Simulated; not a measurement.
# La2Fe2As2O2, a composed functional: a self-consistent calculation at fixed positions

Program: an electronic-structure code (development build), plane waves with its own PAW datasets. The cell is a slab in vacuum. It was generated, and needn't be a real material.

## Input

Lengths are in Å, energies in eV and positions fractional. Keys for the starting density, mixing and convergence are left out.

```yaml
crystal:
  lattice:
    - [5.786452, 0.0, 0.0]
    - [2.816622, -9.410088, 0.0]
    - [0.0, 0.0, 19.52753388]
  atoms:
    - { symbol: La, position: [0.147054, 0.130638, 0.45830619] }
    - { symbol: La, position: [0.306256, 0.771971, 0.56471718] }
    - { symbol: Fe, position: [0.2424, 0.485651, 0.44347563] }
    - { symbol: Fe, position: [0.71981, 0.491283, 0.43528282] }
    - { symbol: As, position: [0.929967, 0.597604, 0.52536352] }
    - { symbol: As, position: [0.577995, 0.31215, 0.48835229] }
    - { symbol: O, position: [0.004348, 0.945292, 0.51408941] }
    - { symbol: O, position: [0.494752, 0.940262, 0.5105807] }
kpoints:
  mp_grid: { grid: [3, 2, 1], shift: [0.0, 0.5, 0.0] }
magnetization:
  spin_polarized: false
scf:
  occupations: { method: fermi_dirac }
  lower_state_search: "off"
hamiltonian:
  pseudopotentials: { kind: paw }
  xc: { exchange: rpw86, correlation: lyp }
efield:
  axis: 3
  dipole_correction: true
basis:
  ecutwfc: 420
```

## Result

- Free energy: -32539.7667 eV per cell, -4067.4708 eV per atom (its zero depends on the PAW datasets)
- Energy extrapolated to zero smearing: -32539.5557 eV per cell
- Valence electrons: 96
- k-points at the start of the run: 3
- Spin: not polarised

Electrons near each atom are the smooth valence density's integral over a sphere (radii in Å: La 1.40, Fe 1.40, As 1.40, O 0.95). The spheres may overlap, only waves up to 11 Å⁻¹ are summed, and the values aren't ionic charges.

| Atom | Electrons |
|---|---|
| La 1 | 8.05 |
| La 2 | 8.15 |
| Fe 3 | 15.35 |
| Fe 4 | 15.26 |
| As 5 | 13.89 |
| As 6 | 13.99 |
| O 7 | 5.51 |
| O 8 | 5.45 |

Long-wave Fourier components of the smooth valence density, as the integral over the cell of the density times exp(-iG·r), in electrons:

| h k l | d, Å | Re | Im |
|---|---|---|---|
| 0 0 1 | 19.527 | -91.0 | -8.17 |
| 0 0 2 | 9.764 | 77.3 | 14.8 |
| 0 1 0 | 9.410 | -28.9 | -0.58 |
| 0 1 1 | 8.477 | 18.1 | 10.7 |
| 0 1 -1 | 8.477 | 35.2 | -8.74 |
| 0 1 2 | 6.776 | -4.90 | -19.4 |
| 0 1 -2 | 6.776 | -35.8 | 15.4 |
| 0 0 3 | 6.509 | -58.2 | -18.6 |
| 1 0 0 | 5.543 | 0.15 | -1.65 |
| 1 1 0 | 5.518 | 4.11 | -0.25 |
| 0 1 3 | 5.353 | -8.17 | 25.0 |
| 0 1 -3 | 5.353 | 31.1 | -18.6 |
| 1 0 1 | 5.333 | 1.13 | 2.69 |
| 1 0 -1 | 5.333 | -1.58 | -0.45 |

This state isn't known to be the ground state. Spin polarisation was switched off, and a magnetic state may lie much lower.
